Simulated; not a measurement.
# NiSnF6, r2SCAN +U: a self-consistent calculation at fixed positions

Program: an electronic-structure code (development build), plane waves with its own PAW datasets. The cell matches entry 1537436 of the Crystallography Open Database, at 0.984 times its volume per atom.

## Input

Lengths are in Å, energies in eV and positions fractional. Keys for the starting density, mixing and convergence are left out.

```yaml
crystal:
  lattice:
    - [2.56204028, 1.47919037, 4.56280875]
    - [-2.56204028, 1.47919037, 4.56280875]
    - [0.0, -2.9583907, 4.56280875]
  atoms:
    - { symbol: Ni, position: [0.5, 0.5, 0.5] }
    - { symbol: Sn, position: [0.0, 0.0, 0.0] }
    - { symbol: F, position: [0.421, 0.809, 0.019] }
    - { symbol: F, position: [0.019, 0.421, 0.809] }
    - { symbol: F, position: [0.809, 0.019, 0.421] }
    - { symbol: F, position: [0.579, 0.191, 0.981] }
    - { symbol: F, position: [0.981, 0.579, 0.191] }
    - { symbol: F, position: [0.191, 0.981, 0.579] }
kpoints:
  mp_grid: { grid: [4, 4, 4], shift: [0.5, 0.5, 0.5] }
magnetization:
  spin_polarized: true
scf:
  occupations: { method: cold, width: 0.0187 }
hamiltonian:
  pseudopotentials: { kind: paw }
  xc: r2scan
  hubbard:
    projectors: all-electron-ortho-atomic
    sites: [{ species: Ni, l: d, u_eff: 1.19 }]
total_charge: -2
basis:
  ecutwfc: 500
```

## Result

- Free energy: -16728.0542 eV per cell, -2091.0068 eV per atom (its zero depends on the PAW datasets)
- Energy extrapolated to zero smearing: -16728.0542 eV per cell
- Valence electrons: 76
- k-points at the start of the run: 32 (the crystal's symmetry wasn't imposed)
- Spin: collinear
- Total spin moment of the cell: about -1.0 μB

Electrons near each atom are the smooth valence density's integral over a sphere (radii in Å: Ni 1.38, Sn 1.40, F 0.96). The spheres may overlap, only waves up to 11 Å⁻¹ are summed, and the values aren't ionic charges. The spin moments are the program's own, from other spheres that don't overlap.

| Atom | Electrons | Spin moment, μB |
|---|---|---|
| Ni 1 | 17.14 | -0.95 |
| Sn 2 | 13.30 | 0.00 |
| F 3 | 6.81 | -0.01 |
| F 4 | 6.81 | -0.01 |
| F 5 | 6.81 | -0.01 |
| F 6 | 6.81 | -0.01 |
| F 7 | 6.81 | -0.01 |
| F 8 | 6.81 | -0.01 |

Eigenvalues of the Hubbard occupation matrices (spin up; spin down):

- Ni 1 3d: 0.05 0.98 0.98 0.99 0.99; 0.99 0.99 0.99 0.99 1.00

Long-wave Fourier components of the smooth valence density, as its integral over the cell times exp(-iG·r), in electrons:

| h k l | d, Å | Re | Im |
|---|---|---|---|
| 1 1 1 | 4.563 | -5.02 | 0.00 |
| 0 1 0 | 4.221 | 0.58 | 0.00 |
| 1 0 0 | 4.221 | 0.60 | 0.00 |
| 0 0 1 | 4.221 | 0.55 | 0.00 |
| 0 1 1 | 3.723 | 20.1 | 0.00 |
| 1 0 1 | 3.723 | 20.2 | 0.00 |
| 1 1 0 | 3.723 | 20.1 | 0.00 |
| 1 1 2 | 2.710 | 24.0 | 0.00 |
| 1 2 1 | 2.710 | 23.9 | 0.00 |
| 2 1 1 | 2.710 | 23.9 | 0.00 |
| 1 -1 0 | 2.562 | 6.38 | 0.00 |
| 0 1 -1 | 2.562 | 6.44 | 0.00 |
| 1 0 -1 | 2.562 | 6.38 | 0.00 |
| 2 1 2 | 2.330 | -10.1 | 0.00 |

This state isn't known to be the ground state.
